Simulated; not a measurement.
# BiSe2Tl, a composed functional: a self-consistent calculation at fixed positions

Program: an electronic-structure code (development build), plane waves with its own PAW datasets. The cell is a known structure type with other elements put in, at an estimated volume. It was generated, and needn't be a real material.

## Input

Lengths are in Å, energies in eV and positions fractional. Keys for the starting density, mixing and convergence are left out.

```yaml
crystal:
  lattice:
    - [1.209985, -4.178423, 0.0]
    - [1.209985, -1.914018, -3.714264]
    - [7.819594, 0.0, 0.0]
  atoms:
    - { symbol: Bi, position: [0.5, 0.5, 0.5] }
    - { symbol: Se, position: [0.75, 0.75, 0.75] }
    - { symbol: Se, position: [0.25, 0.25, 0.25] }
    - { symbol: Tl, position: [0.0, 0.0, 0.0] }
kpoints:
  mp_grid: { grid: [5, 5, 3], shift: [0.0, 0.0, 0.0] }
magnetization:
  spin_polarized: false
scf:
  occupations: { method: fermi_dirac }
  lower_state_search: "off"
hamiltonian:
  pseudopotentials: { kind: paw }
  xc: { exchange: r2scan, correlation: pbe }
basis:
  ecutwfc: 500
```

## Result

- Free energy: -34822.9150 eV per cell, -8705.7288 eV per atom (its zero depends on the PAW datasets)
- Energy extrapolated to zero smearing: -34822.9134 eV per cell
- Valence electrons: 60
- k-points at the start of the run: 24
- Spin: not polarised

Electrons near each atom are the smooth valence density's integral over a sphere (radii in Å: Bi 1.40, Se 1.40, Tl 1.40). The spheres may overlap, only waves up to 11 Å⁻¹ are summed, and the values aren't ionic charges.

| Atom | Electrons |
|---|---|
| Bi 1 | 12.50 |
| Se 2 | 14.95 |
| Se 3 | 14.95 |
| Tl 4 | 11.21 |

Long-wave Fourier components of the smooth valence density, as its integral over the cell times exp(-iG·r), in electrons:

| h k l | d, Å | Re | Im |
|---|---|---|---|
| 0 0 1 | 7.405 | -1.63 | 0.00 |
| 1 1 1 | 3.714 | -1.05 | 0.00 |
| 0 1 0 | 3.714 | -1.05 | 0.00 |
| 1 0 0 | 3.714 | -1.05 | 0.00 |
| 0 0 2 | 3.703 | -6.81 | 0.00 |
| 0 1 1 | 3.568 | -6.83 | 0.00 |
| 1 0 1 | 3.568 | -6.83 | 0.00 |
| 1 1 0 | 3.568 | -6.83 | 0.00 |
| 0 1 -1 | 3.118 | 37.7 | 0.00 |
| 1 0 -1 | 3.118 | 37.7 | 0.00 |
| 1 1 2 | 3.118 | 37.7 | 0.00 |
| 0 1 2 | 2.873 | -0.80 | 0.00 |
| 1 1 -1 | 2.873 | -0.80 | 0.00 |
| 1 0 2 | 2.873 | -0.80 | 0.00 |

This state isn't known to be the ground state.
